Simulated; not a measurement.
# SnNiB6Sr2, a composed functional: a self-consistent calculation at fixed positions

Program: an electronic-structure code (development build), plane waves with its own PAW datasets. The cell is a known structure type with other elements put in, at an estimated volume. It was generated, and needn't be a real material.

## Input

Lengths are in Å, energies in eV and positions fractional. Keys for the starting density, mixing and convergence are left out.

```yaml
crystal:
  lattice:
    - [0.0, 5.582761, 0.0]
    - [5.582761, 0.0, 0.0]
    - [2.79138, 2.79138, -3.985766]
  atoms:
    - { symbol: Sn, position: [0.5, 0.5, 0.0] }
    - { symbol: Ni, position: [0.0, 0.0, 0.0] }
    - { symbol: B, position: [0.2277, 0.2861, 0.0] }
    - { symbol: B, position: [0.2861, 0.7723, 0.0] }
    - { symbol: B, position: [0.7723, 0.7139, 0.0] }
    - { symbol: B, position: [0.7139, 0.2277, 0.0] }
    - { symbol: B, position: [0.2571, 0.2571, 0.4858] }
    - { symbol: B, position: [0.7429, 0.7429, 0.5142] }
    - { symbol: Sr, position: [0.75, 0.25, 0.5] }
    - { symbol: Sr, position: [0.25, 0.75, 0.5] }
kpoints:
  mp_grid: { grid: [2, 2, 3], shift: [0, 0, 0] }
magnetization:
  spin_polarized: false
scf:
  occupations: { method: fermi_dirac, width: 0.0329 }
hamiltonian:
  pseudopotentials: { kind: paw }
  xc: { exchange: pbe, correlation: pbe, exx: { coeff: 0.129 } }
basis:
  ecutwfc: 420
```

## Result

The hybrid ran on the mesh above. Its free energy and density were then corrected to a 4×4×5 mesh, by adding the change that a PBE run showed between the two meshes.

- Free energy: -19872.0136 eV per cell, -1987.2014 eV per atom (its zero depends on the PAW datasets)
- Valence electrons: 70
- k-points at the start of the run: 8
- Spin: not polarised

Electrons near each atom are the smooth valence density's integral over a sphere (radii in Å: Sn 1.40, Ni 1.38, B 1.15, Sr 1.40). The spheres may overlap, only waves up to 11 Å⁻¹ are summed, and the values aren't ionic charges.

| Atom | Electrons |
|---|---|
| Sn 1 | 14.07 |
| Ni 2 | 18.43 |
| B 3 | 2.80 |
| B 4 | 2.80 |
| B 5 | 2.80 |
| B 6 | 2.80 |
| B 7 | 2.79 |
| B 8 | 2.79 |
| Sr 9 | 8.35 |
| Sr 10 | 8.35 |

Long-wave Fourier components of the smooth valence density, as its integral over the cell times exp(-iG·r), in electrons:

| h k l | d, Å | Re | Im |
|---|---|---|---|
| 0 1 0 | 4.573 | 4.53 | 0.00 |
| 0 1 1 | 4.573 | 4.53 | 0.00 |
| 1 0 0 | 4.573 | 4.53 | 0.00 |
| 1 0 1 | 4.573 | 4.53 | 0.00 |
| 0 0 1 | 3.986 | 16.5 | 0.00 |
| 1 1 1 | 3.948 | 16.2 | 0.00 |
| 1 -1 0 | 3.948 | 16.2 | 0.00 |
| 1 1 0 | 2.805 | 26.8 | 0.00 |
| 1 1 2 | 2.805 | 26.8 | 0.00 |
| 1 -1 1 | 2.805 | 26.8 | 0.00 |
| 1 -1 -1 | 2.805 | 26.8 | 0.00 |
| 0 2 1 | 2.791 | 27.2 | 0.00 |
| 2 0 1 | 2.791 | 27.2 | 0.00 |
| 0 1 2 | 2.399 | 5.54 | 0.00 |

This state isn't known to be the ground state.
